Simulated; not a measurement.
# Ba4Os8, a composed functional: a self-consistent calculation at fixed positions

Program: an electronic-structure code (development build), plane waves with its own PAW datasets. The cell is a known structure type with other elements put in, at an estimated volume. It was generated, and needn't be a real material.

## Input

Lengths are in Å, energies in eV and positions fractional. Keys for the starting density, mixing and convergence are left out.

```yaml
crystal:
  lattice:
    - [3.2947, 5.706586, 0.0]
    - [-3.2947, 5.706586, 0.0]
    - [0.0, 0.0, 10.474044]
  atoms:
    - { symbol: Ba, position: [0.3333, 0.3334, 0.0572] }
    - { symbol: Ba, position: [0.6666, 0.6667, 0.5572] }
    - { symbol: Ba, position: [0.3333, 0.3334, 0.4428] }
    - { symbol: Ba, position: [0.6667, 0.6667, 0.9428] }
    - { symbol: Os, position: [0.0, 0.0, 0.0] }
    - { symbol: Os, position: [0.0, 0.0, 0.5] }
    - { symbol: Os, position: [0.8376, 0.8376, 0.25] }
    - { symbol: Os, position: [0.1624, 0.6752, 0.75] }
    - { symbol: Os, position: [0.3248, 0.8376, 0.25] }
    - { symbol: Os, position: [0.1624, 0.1624, 0.75] }
    - { symbol: Os, position: [0.8376, 0.3248, 0.25] }
    - { symbol: Os, position: [0.6752, 0.1624, 0.75] }
kpoints:
  mp_grid: { grid: [3, 3, 2], shift: [0.0, 0.0, 0.5] }
magnetization:
  spin_polarized: false
scf:
  occupations: { method: gaussian, width: 0.118 }
  lower_state_search: "off"
hamiltonian:
  pseudopotentials: { kind: paw }
  xc: { exchange: { pbe: 0.23, b88: 0.77 }, correlation: lda }
basis:
  ecutwfc: 420
```

## Result

- Free energy: -116133.4062 eV per cell, -9677.7838 eV per atom (its zero depends on the PAW datasets)
- Energy extrapolated to zero smearing: -116133.2660 eV per cell
- Valence electrons: 168
- k-points at the start of the run: 6
- Spin: not polarised

Electrons near each atom are the smooth valence density's integral over a sphere (radii in Å: Ba 1.40, Os 1.40). The spheres may overlap, only waves up to 11 Å⁻¹ are summed, and the values aren't ionic charges.

| Atom | Electrons |
|---|---|
| Ba 1 | 7.34 |
| Ba 2 | 7.34 |
| Ba 3 | 7.34 |
| Ba 4 | 7.34 |
| Os 5 | 14.25 |
| Os 6 | 14.25 |
| Os 7 | 14.25 |
| Os 8 | 14.25 |
| Os 9 | 14.25 |
| Os 10 | 14.25 |
| Os 11 | 14.25 |
| Os 12 | 14.25 |

Long-wave Fourier components of the smooth valence density, as its integral over the cell times exp(-iG·r), in electrons:

| h k l | d, Å | Re | Im |
|---|---|---|---|
| 0 1 0 | 5.707 | 29.1 | 0.00 |
| 1 1 0 | 5.707 | 29.1 | 0.00 |
| 1 0 0 | 5.707 | 29.1 | 0.00 |
| 0 0 2 | 5.237 | -32.8 | 0.00 |
| 0 1 1 | 5.011 | 13.2 | 0.00 |
| 0 1 -1 | 5.011 | -13.2 | 0.00 |
| 1 0 1 | 5.011 | 13.2 | 0.00 |
| 1 0 -1 | 5.011 | -13.2 | 0.00 |
| 1 1 1 | 5.011 | -13.2 | 0.00 |
| 1 1 -1 | 5.011 | 13.2 | 0.00 |
| 0 1 2 | 3.858 | 1.84 | 0.00 |
| 0 1 -2 | 3.858 | 1.84 | 0.00 |
| 1 0 2 | 3.858 | 1.84 | 0.00 |
| 1 0 -2 | 3.858 | 1.84 | 0.00 |

This state isn't known to be the ground state.
